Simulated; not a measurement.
# Ge4Co4Y4, a composed functional: a self-consistent calculation at fixed positions

Program: an electronic-structure code (development build), plane waves with its own PAW datasets. The cell is a known structure type with other elements put in, at an estimated volume. It was generated, and needn't be a real material.

## Input

Lengths are in Å, energies in eV and positions fractional. Keys for the starting density, mixing and convergence are left out.

```yaml
crystal:
  lattice:
    - [6.923011, 0.0, 0.0]
    - [0.0, 4.382689, 0.0]
    - [0.0, 0.0, 7.258341]
  atoms:
    - { symbol: Ge, position: [0.756, 0.25, 0.623] }
    - { symbol: Ge, position: [0.744, 0.75, 0.123] }
    - { symbol: Ge, position: [0.256, 0.25, 0.877] }
    - { symbol: Ge, position: [0.244, 0.75, 0.377] }
    - { symbol: Co, position: [0.142, 0.25, 0.561] }
    - { symbol: Co, position: [0.358, 0.75, 0.061] }
    - { symbol: Co, position: [0.642, 0.25, 0.939] }
    - { symbol: Co, position: [0.858, 0.75, 0.439] }
    - { symbol: "Y", position: [0.021, 0.25, 0.18] }
    - { symbol: "Y", position: [0.479, 0.75, 0.68] }
    - { symbol: "Y", position: [0.521, 0.25, 0.32] }
    - { symbol: "Y", position: [0.979, 0.75, 0.82] }
kpoints:
  mp_grid: { grid: [3, 4, 3], shift: [0.5, 0.0, 0.5] }
magnetization:
  spin_polarized: false
scf:
  occupations: { method: fermi_dirac }
  lower_state_search: "off"
hamiltonian:
  pseudopotentials: { kind: paw }
  xc: { exchange: { rpbe: 0.26, rpw86: 0.74 }, correlation: pbesol }
basis:
  ecutwfc: 420
```

## Result

- Free energy: -53459.2587 eV per cell, -4454.9382 eV per atom (its zero depends on the PAW datasets)
- Energy extrapolated to zero smearing: -53459.0905 eV per cell
- Valence electrons: 168
- k-points at the start of the run: 12
- Spin: not polarised

Electrons near each atom are the smooth valence density's integral over a sphere (radii in Å: Ge 1.40, Co 1.39, Y 1.40). The spheres may overlap, only waves up to 11 Å⁻¹ are summed, and the values aren't ionic charges.

| Atom | Electrons |
|---|---|
| Ge 1 | 13.17 |
| Ge 2 | 13.17 |
| Ge 3 | 13.17 |
| Ge 4 | 13.17 |
| Co 5 | 16.55 |
| Co 6 | 16.55 |
| Co 7 | 16.55 |
| Co 8 | 16.55 |
| Y 9 | 9.00 |
| Y 10 | 9.00 |
| Y 11 | 9.00 |
| Y 12 | 9.00 |

Long-wave Fourier components of the smooth valence density, as its integral over the cell times exp(-iG·r), in electrons:

| h k l | d, Å | Re | Im |
|---|---|---|---|
| 1 0 1 | 5.010 | -22.9 | 0.00 |
| 1 0 -1 | 5.010 | -22.9 | 0.00 |
| 0 1 1 | 3.752 | 27.5 | 0.00 |
| 0 1 -1 | 3.752 | -27.5 | 0.00 |
| 0 0 2 | 3.629 | 24.5 | 0.00 |
| 2 0 0 | 3.462 | -29.8 | 0.00 |
| 1 1 1 | 3.299 | 7.67 | 0.00 |
| 1 1 -1 | 3.299 | 7.67 | 0.00 |
| 1 -1 1 | 3.299 | -7.67 | 0.00 |
| 1 -1 -1 | 3.299 | -7.67 | 0.00 |
| 1 0 2 | 3.214 | 9.75 | 0.00 |
| 1 0 -2 | 3.214 | -9.75 | 0.00 |
| 2 0 1 | 3.124 | 11.6 | 0.00 |
| 2 0 -1 | 3.124 | -11.6 | 0.00 |

This state isn't known to be the ground state.
